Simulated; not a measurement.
# Pt6Lu2Rh2Ga4Li2, PBE: a self-consistent calculation at fixed positions

Program: an electronic-structure code (development build), plane waves with its own PAW datasets. The cell is a stack of two films. It was generated, and needn't be a real material.

## Input

Lengths are in Å, energies in eV and positions fractional. Keys for the starting density, mixing and convergence are left out.

```yaml
crystal:
  lattice:
    - [4.103986, 0.043759, -0.043361]
    - [0.043759, 4.119812, 0.090579]
    - [-0.154294, 0.322312, 15.127636]
  atoms:
    - { symbol: Pt, position: [0.041482, 0.856671, 0.06841] }
    - { symbol: Pt, position: [0.017888, 0.877597, 0.330395] }
    - { symbol: Pt, position: [0.986671, 0.406089, 0.195187] }
    - { symbol: Pt, position: [0.005239, 0.408482, 0.454942] }
    - { symbol: Pt, position: [0.535791, 0.36211, 0.066239] }
    - { symbol: Pt, position: [0.509345, 0.372228, 0.32435] }
    - { symbol: Lu, position: [0.484938, 0.871611, 0.201495] }
    - { symbol: Lu, position: [0.529511, 0.901271, 0.454119] }
    - { symbol: Rh, position: [0.326942, 0.699829, 0.711357], spin: 1.0 }
    - { symbol: Rh, position: [0.821603, 0.176506, 0.927623], spin: 1.0 }
    - { symbol: Ga, position: [0.811535, 0.69266, 0.610539] }
    - { symbol: Ga, position: [0.371914, 0.120286, 0.814379] }
    - { symbol: Ga, position: [0.358635, 0.165734, 0.601806] }
    - { symbol: Ga, position: [0.855192, 0.629562, 0.825069] }
    - { symbol: Li, position: [0.877307, 0.168542, 0.715528] }
    - { symbol: Li, position: [0.35469, 0.675638, 0.924485] }
kpoints:
  mp_grid: { grid: [5, 5, 2], shift: [0.5, 0.0, 0.5] }
magnetization:
  spin_polarized: true
scf:
  occupations: { method: fermi_dirac, width: 0.0173 }
hamiltonian:
  pseudopotentials: { kind: paw }
  xc: pbe
basis:
  ecutwfc: 420
```

## Result

- Free energy: -132958.5974 eV per cell, -8309.9123 eV per atom (its zero depends on the PAW datasets)
- Energy extrapolated to zero smearing: -132958.5928 eV per cell
- Valence electrons: 250
- k-points at the start of the run: 25
- Spin: collinear, with every site's spin moment under 0.01 μB

Electrons near each atom are the smooth valence density's integral over a sphere (radii in Å: Pt 1.40, Lu 1.40, Rh 1.40, Ga 1.40, Li 1.40). The spheres may overlap, only waves up to 11 Å⁻¹ are summed, and the values aren't ionic charges.

| Atom | Electrons |
|---|---|
| Pt 1 | 17.00 |
| Pt 2 | 17.12 |
| Pt 3 | 17.09 |
| Pt 4 | 17.04 |
| Pt 5 | 16.97 |
| Pt 6 | 17.13 |
| Lu 7 | 23.23 |
| Lu 8 | 23.20 |
| Rh 9 | 16.50 |
| Rh 10 | 16.32 |
| Ga 11 | 12.19 |
| Ga 12 | 12.25 |
| Ga 13 | 12.17 |
| Ga 14 | 12.22 |
| Li 15 | 3.22 |
| Li 16 | 3.08 |

Long-wave Fourier components of the smooth valence density, as its integral over the cell times exp(-iG·r), in electrons:

| h k l | d, Å | Re | Im |
|---|---|---|---|
| 0 0 1 | 15.114 | -7.73 | -30.9 |
| 0 0 2 | 7.557 | -9.98 | 1.45 |
| 0 0 3 | 5.038 | -13.0 | -13.5 |
| 0 1 0 | 4.116 | 11.3 | 13.1 |
| 1 0 0 | 4.103 | -16.3 | 3.51 |
| 0 1 1 | 4.016 | -1.04 | -16.6 |
| 1 0 -1 | 3.981 | 8.13 | 4.47 |
| 1 0 1 | 3.938 | 13.9 | 11.3 |
| 0 1 -1 | 3.928 | -2.50 | -9.52 |
| 0 0 4 | 3.779 | -6.88 | 7.84 |
| 0 1 2 | 3.683 | 19.8 | -10.6 |
| 1 0 -2 | 3.638 | 20.9 | 10.0 |
| 1 0 2 | 3.574 | -5.63 | 24.3 |
| 0 1 -2 | 3.550 | -6.80 | -21.9 |

This state isn't known to be the ground state.
